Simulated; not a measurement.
# Ni2GaNb, RPBE with spin-orbit coupling: a self-consistent calculation at fixed positions

Program: an electronic-structure code (development build), plane waves with its own PAW datasets. The cell is a known structure type with other elements put in, at an estimated volume. It was generated, and needn't be a real material.

## Input

Lengths are in Å, energies in eV and positions fractional. Keys for the starting density, mixing and convergence are left out.

```yaml
crystal:
  lattice:
    - [0.0, 3.000928, 3.000928]
    - [3.000928, 0.0, 3.000928]
    - [3.000928, 3.000928, 0.0]
  atoms:
    - { symbol: Ni, position: [0.25, 0.25, 0.25], spin: 2, spin_axis: [0.70711, 0.70711, 0.0] }
    - { symbol: Ni, position: [0.75, 0.75, 0.75], spin: -2, spin_axis: [0.70711, 0.70711, 0.0] }
    - { symbol: Ga, position: [0.0, 0.0, 0.0] }
    - { symbol: Nb, position: [0.5, 0.5, 0.5], spin: 1, spin_axis: [0.70711, 0.70711, 0.0] }
kpoints:
  mp_grid: { grid: [5, 5, 5], shift: [0.0, 0.0, 0.0] }
magnetization:
  noncollinear: true
  spin_orbit: true
scf:
  occupations: { method: gaussian, width: 0.0562 }
hamiltonian:
  pseudopotentials: { kind: paw_fr }
  xc: rpbe
basis:
  ecutwfc: 420
```

## Result

- Free energy: -20040.3128 eV per cell, -5010.0782 eV per atom (its zero depends on the PAW datasets)
- Energy extrapolated to zero smearing: -20040.3108 eV per cell
- Valence electrons: 62
- k-points at the start of the run: 45
- Spin: spinor wavefunctions, with every site's spin moment under 0.01 μB

Electrons near each atom are the smooth valence density's integral over a sphere (radii in Å: Ni 1.38, Ga 1.40, Nb 1.40). The spheres may overlap, only waves up to 11 Å⁻¹ are summed, and the values aren't ionic charges.

| Atom | Electrons |
|---|---|
| Ni 1 | 17.96 |
| Ni 2 | 17.96 |
| Ga 3 | 12.42 |
| Nb 4 | 11.46 |

Long-wave Fourier components of the smooth valence density, as the integral over the cell of the density times exp(-iG·r), in electrons:

| h k l | d, Å | Re | Im |
|---|---|---|---|
| 0 0 1 | 3.465 | 1.96 | 0.00 |
| 0 1 0 | 3.465 | 1.96 | 0.00 |
| 1 0 0 | 3.465 | 1.96 | 0.00 |
| 1 1 1 | 3.465 | 1.96 | 0.00 |
| 0 1 1 | 3.001 | -11.5 | 0.00 |
| 1 0 1 | 3.001 | -11.5 | 0.00 |
| 1 1 0 | 3.001 | -11.5 | 0.00 |
| 0 1 -1 | 2.122 | 33.3 | 0.00 |
| 1 0 -1 | 2.122 | 33.3 | 0.00 |
| 1 1 2 | 2.122 | 33.3 | 0.00 |
| 1 -1 0 | 2.122 | 33.3 | 0.00 |
| 1 2 1 | 2.122 | 33.3 | 0.00 |
| 2 1 1 | 2.122 | 33.3 | 0.00 |
| 0 1 2 | 1.810 | 3.38 | 0.00 |

This state isn't known to be the ground state.
